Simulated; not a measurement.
# Sr2Te2Bi2Se4, Hartree-Fock: a self-consistent calculation at fixed positions

Program: an electronic-structure code (development build), plane waves with its own PAW datasets. The cell is a known structure type with other elements put in, at an estimated volume. It was generated, and needn't be a real material.

## Input

Lengths are in Å, energies in eV and positions fractional. Keys for the starting density, mixing and convergence are left out.

```yaml
crystal:
  lattice:
    - [4.466931, 0.0, 0.0]
    - [0.0, 4.466931, 0.0]
    - [0.0, 0.0, 15.127772]
  atoms:
    - { symbol: Sr, position: [0.25, 0.25, 0.1025] }
    - { symbol: Sr, position: [0.75, 0.75, 0.8975] }
    - { symbol: Te, position: [0.75, 0.25, 0.0] }
    - { symbol: Te, position: [0.25, 0.75, 0.0] }
    - { symbol: Bi, position: [0.25, 0.25, 0.6286] }
    - { symbol: Bi, position: [0.75, 0.75, 0.3714] }
    - { symbol: Se, position: [0.25, 0.25, 0.379] }
    - { symbol: Se, position: [0.75, 0.75, 0.621] }
    - { symbol: Se, position: [0.25, 0.25, 0.811] }
    - { symbol: Se, position: [0.75, 0.75, 0.189] }
kpoints:
  mp_grid: { grid: [2, 2, 1], shift: [0, 0, 0] }
magnetization:
  spin_polarized: false
scf:
  occupations: { method: fermi_dirac }
hamiltonian:
  pseudopotentials: { kind: paw }
  xc: hf
basis:
  ecutwfc: 420
```

## Result

The hybrid ran on the mesh above. Its free energy and density were then corrected to a 4×4×2 mesh, by adding the change that a PBE run showed between the two meshes.

- Free energy: -67079.4807 eV per cell, -6707.9481 eV per atom (its zero depends on the PAW datasets)
- Valence electrons: 146
- k-points at the start of the run: 3
- Spin: not polarised

Electrons near each atom are the smooth valence density's integral over a sphere (radii in Å: Sr 1.40, Te 1.40, Bi 1.40, Se 1.40). The spheres may overlap, only waves up to 11 Å⁻¹ are summed, and the values aren't ionic charges.

| Atom | Electrons |
|---|---|
| Sr 1 | 8.33 |
| Sr 2 | 8.33 |
| Te 3 | 14.52 |
| Te 4 | 14.52 |
| Bi 5 | 12.36 |
| Bi 6 | 12.36 |
| Se 7 | 14.96 |
| Se 8 | 14.96 |
| Se 9 | 15.02 |
| Se 10 | 15.02 |

Long-wave Fourier components of the smooth valence density, as its integral over the cell times exp(-iG·r), in electrons:

| h k l | d, Å | Re | Im |
|---|---|---|---|
| 0 0 1 | 15.128 | 15.5 | 0.00 |
| 0 0 2 | 7.564 | 12.3 | 0.00 |
| 0 0 3 | 5.043 | 30.3 | 0.00 |
| 0 1 1 | 4.284 | 13.5 | 0.00 |
| 0 1 -1 | 4.284 | -13.5 | 0.00 |
| 1 0 1 | 4.284 | 13.5 | 0.00 |
| 1 0 -1 | 4.284 | -13.5 | 0.00 |
| 0 1 2 | 3.846 | 12.0 | 0.00 |
| 0 1 -2 | 3.846 | -12.0 | 0.00 |
| 1 0 2 | 3.846 | 12.0 | 0.00 |
| 1 0 -2 | 3.846 | -12.0 | 0.00 |
| 0 0 4 | 3.782 | -29.7 | 0.00 |
| 0 1 3 | 3.344 | -25.8 | 0.00 |
| 0 1 -3 | 3.344 | 25.8 | 0.00 |

This state isn't known to be the ground state.
